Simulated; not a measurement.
# Ru2Ce2Si2SnLi2Au, PBE: a self-consistent calculation at fixed positions

Program: an electronic-structure code (development build), plane waves with its own PAW datasets. The cell is a stack of two films. It was generated, and needn't be a real material.

## Input

Lengths are in Å, energies in eV and positions fractional. Keys for the starting density, mixing and convergence are left out.

```yaml
crystal:
  lattice:
    - [4.448649, -0.026162, 0.035813]
    - [0.039865, -6.681764, 0.011459]
    - [0.059624, -0.01252, 7.337528]
  atoms:
    - { symbol: Ru, position: [0.683734, 0.075993, 0.130655] }
    - { symbol: Ru, position: [0.236281, 0.088217, 0.449903] }
    - { symbol: Ce, position: [0.231813, 0.777393, 0.152814] }
    - { symbol: Ce, position: [0.706406, 0.375754, 0.446992] }
    - { symbol: Si, position: [0.206114, 0.270958, 0.15019] }
    - { symbol: Si, position: [0.718432, 0.921526, 0.420374] }
    - { symbol: Sn, position: [0.73967, 0.020681, 0.807859] }
    - { symbol: Li, position: [0.810434, 0.550722, 0.825593] }
    - { symbol: Li, position: [0.294338, 0.264224, 0.806296] }
    - { symbol: Au, position: [0.314522, 0.778986, 0.798061] }
kpoints:
  mp_grid: { grid: [4, 3, 3], shift: [0.5, 0.0, 0.5] }
magnetization:
  spin_polarized: false
scf:
  occupations: { method: fermi_dirac }
  lower_state_search: "off"
hamiltonian:
  pseudopotentials: { kind: paw }
  xc: pbe
basis:
  ecutwfc: 420
```

## Result

- Free energy: -45764.5180 eV per cell, -4576.4518 eV per atom (its zero depends on the PAW datasets)
- Energy extrapolated to zero smearing: -45764.2527 eV per cell
- Valence electrons: 103
- k-points at the start of the run: 18
- Spin: not polarised

Electrons near each atom are the smooth valence density's integral over a sphere (radii in Å: Ru 1.40, Ce 1.40, Si 1.40, Sn 1.40, Li 1.40, Au 1.40). The spheres may overlap, only waves up to 11 Å⁻¹ are summed, and the values aren't ionic charges.

| Atom | Electrons |
|---|---|
| Ru 1 | 15.40 |
| Ru 2 | 15.19 |
| Ce 3 | 9.45 |
| Ce 4 | 9.36 |
| Si 5 | 3.31 |
| Si 6 | 3.52 |
| Sn 7 | 12.50 |
| Li 8 | 2.62 |
| Li 9 | 2.79 |
| Au 10 | 17.99 |

Long-wave Fourier components of the smooth valence density, as its integral over the cell times exp(-iG·r), in electrons:

| h k l | d, Å | Re | Im |
|---|---|---|---|
| 0 0 1 | 7.337 | 3.22 | 2.32 |
| 0 1 0 | 6.681 | 34.8 | 0.33 |
| 0 1 1 | 4.948 | -10.2 | 12.3 |
| 0 1 -1 | 4.932 | 20.3 | 14.8 |
| 1 0 0 | 4.448 | -11.5 | -4.67 |
| 1 0 1 | 3.831 | 0.56 | 3.13 |
| 1 0 -1 | 3.777 | -7.05 | 8.83 |
| 1 1 0 | 3.723 | 13.1 | 0.18 |
| 1 -1 0 | 3.683 | -22.2 | 3.28 |
| 0 0 2 | 3.668 | -9.59 | 10.4 |
| 0 2 0 | 3.341 | 1.27 | -7.84 |
| 1 1 1 | 3.341 | 8.97 | 22.6 |
| 1 -1 1 | 3.307 | -23.6 | 14.3 |
| 1 1 -1 | 3.300 | 2.69 | 13.3 |

This state isn't known to be the ground state.
